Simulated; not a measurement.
# Ce4As4, r2SCAN: a self-consistent calculation at fixed positions

Program: an electronic-structure code (development build), plane waves with its own PAW datasets. The cell is disordered. It was generated, and needn't be a real material.

## Input

Lengths are in Å, energies in eV and positions fractional. Keys for the starting density, mixing and convergence are left out.

```yaml
crystal:
  lattice:
    - [5.882923, 0.602287, -0.062196]
    - [0.384697, 6.83667, 0.071448]
    - [-0.706978, -0.452237, 6.372569]
  atoms:
    - { symbol: Ce, position: [0.82393, 0.431735, 0.818399] }
    - { symbol: Ce, position: [0.62407, 0.259929, 0.273302] }
    - { symbol: Ce, position: [0.190535, 0.935145, 0.179573] }
    - { symbol: Ce, position: [0.916496, 0.904515, 0.647677] }
    - { symbol: As, position: [0.039939, 0.491164, 0.389028] }
    - { symbol: As, position: [0.413904, 0.638595, 0.51929] }
    - { symbol: As, position: [0.711859, 0.748862, 0.206523] }
    - { symbol: As, position: [0.329709, 0.214289, 0.837546] }
kpoints:
  mp_grid: { grid: [3, 3, 3], shift: [0.5, 0.0, 0.0] }
magnetization:
  spin_polarized: false
scf:
  occupations: { method: gaussian, width: 0.0383 }
  lower_state_search: standard
hamiltonian:
  pseudopotentials: { kind: paw }
  xc: r2scan
basis:
  ecutwfc: 500
```

## Result

- Free energy: -45819.9324 eV per cell, -5727.4915 eV per atom (its zero depends on the PAW datasets)
- Energy extrapolated to zero smearing: -45819.9247 eV per cell
- Valence electrons: 108
- k-points at the start of the run: 14
- Spin: not polarised

Electrons near each atom are the smooth valence density's integral over a sphere (radii in Å: Ce 1.40, As 1.40). The spheres may overlap, only waves up to 11 Å⁻¹ are summed, and the values aren't ionic charges.

| Atom | Electrons |
|---|---|
| Ce 1 | 9.24 |
| Ce 2 | 9.28 |
| Ce 3 | 9.26 |
| Ce 4 | 9.27 |
| As 5 | 13.98 |
| As 6 | 14.01 |
| As 7 | 13.99 |
| As 8 | 13.91 |

Long-wave Fourier components of the smooth valence density, as the integral over the cell of the density times exp(-iG·r), in electrons:

| h k l | d, Å | Re | Im |
|---|---|---|---|
| 0 1 0 | 6.755 | -12.1 | 5.62 |
| 0 0 1 | 6.369 | -12.2 | -10.2 |
| 1 0 0 | 5.799 | 0.52 | 1.54 |
| 1 1 0 | 4.769 | -10.4 | -2.39 |
| 0 1 -1 | 4.747 | -0.09 | -15.9 |
| 1 0 -1 | 4.565 | -12.8 | 3.17 |
| 0 1 1 | 4.529 | 30.8 | -11.1 |
| 1 -1 0 | 4.105 | 7.92 | -6.38 |
| 1 1 -1 | 4.082 | -9.91 | -9.01 |
| 1 0 1 | 4.056 | 6.78 | 2.11 |
| 1 1 1 | 3.599 | -13.6 | -1.89 |
| 1 -1 -1 | 3.541 | 5.08 | -27.8 |
| 0 2 0 | 3.377 | -7.92 | -0.65 |
| 1 -1 1 | 3.367 | 12.7 | -11.3 |

This state isn't known to be the ground state. Spin polarisation was switched off, and a magnetic state may lie much lower.
